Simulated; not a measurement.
# Er7Te2Rh2, a composed functional: a self-consistent calculation at fixed positions

Program: an electronic-structure code (development build), plane waves with its own PAW datasets. The cell is a known structure type with other elements put in, then strained and with its atoms displaced. It was generated, and needn't be a real material.

## Input

Lengths are in Å, energies in eV and positions fractional. Keys for the starting density, mixing and convergence are left out.

```yaml
crystal:
  lattice:
    - [-0.061657, 3.85387, 0.076463]
    - [7.499982, -1.956185, 4.373492]
    - [7.630993, 1.70965, -4.686762]
  atoms:
    - { symbol: Er, position: [0.312565, 0.819689, 0.186553] }
    - { symbol: Er, position: [0.952015, 0.129864, 0.246942] }
    - { symbol: Er, position: [0.92278, 0.747012, 0.881967] }
    - { symbol: Er, position: [0.591539, 0.728348, 0.55641] }
    - { symbol: Er, position: [0.577086, 0.436391, 0.27157] }
    - { symbol: Er, position: [0.742486, 0.114011, 0.626545] }
    - { symbol: Er, position: [0.731181, 0.361579, 0.901209] }
    - { symbol: Te, position: [0.088717, 0.083762, 0.912661] }
    - { symbol: Te, position: [0.98308, 0.479989, 0.522737] }
    - { symbol: Rh, position: [0.25517, 0.987589, 0.494362] }
    - { symbol: Rh, position: [0.243696, 0.506111, 0.016687] }
kpoints:
  mp_grid: { grid: [5, 3, 3], shift: [0.5, 0.0, 0.5] }
magnetization:
  spin_polarized: false
scf:
  occupations: { method: fermi_dirac, width: 0.026 }
  lower_state_search: standard
hamiltonian:
  pseudopotentials: { kind: paw }
  xc: { exchange: r2scan, correlation: pbe }
basis:
  ecutwfc: 500
```

## Result

- Free energy: -111487.6676 eV per cell, -10135.2425 eV per atom (its zero depends on the PAW datasets)
- Energy extrapolated to zero smearing: -111487.4852 eV per cell
- Valence electrons: 220
- k-points at the start of the run: 23
- Spin: not polarised

Electrons near each atom are the smooth valence density's integral over a sphere (radii in Å: Er 1.40, Te 1.40, Rh 1.40). The spheres may overlap, only waves up to 11 Å⁻¹ are summed, and the values aren't ionic charges.

| Atom | Electrons |
|---|---|
| Er 1 | 19.97 |
| Er 2 | 20.13 |
| Er 3 | 20.13 |
| Er 4 | 20.06 |
| Er 5 | 20.05 |
| Er 6 | 20.13 |
| Er 7 | 20.11 |
| Te 8 | 14.37 |
| Te 9 | 14.41 |
| Rh 10 | 16.46 |
| Rh 11 | 16.51 |

Long-wave Fourier components of the smooth valence density, as its integral over the cell times exp(-iG·r), in electrons:

| h k l | d, Å | Re | Im |
|---|---|---|---|
| 0 0 1 | 7.957 | 1.69 | -4.65 |
| 0 1 0 | 7.675 | 1.00 | -0.03 |
| 0 1 1 | 7.558 | -23.1 | 0.07 |
| 0 1 -1 | 4.563 | -14.5 | -7.44 |
| 0 1 2 | 4.489 | -1.23 | -0.05 |
| 0 2 1 | 4.337 | 3.18 | 2.72 |
| 0 0 2 | 3.979 | 16.7 | 1.93 |
| 0 2 0 | 3.837 | 8.76 | -3.10 |
| 0 2 2 | 3.779 | 1.10 | -2.55 |
| 1 -1 0 | 3.759 | -5.60 | -1.14 |
| 1 0 1 | 3.704 | -9.33 | 0.43 |
| 1 0 0 | 3.598 | 13.2 | 16.6 |
| 1 -1 1 | 3.498 | 13.5 | -17.9 |
| 1 -1 -1 | 3.307 | 0.48 | -9.98 |

This state isn't known to be the ground state.
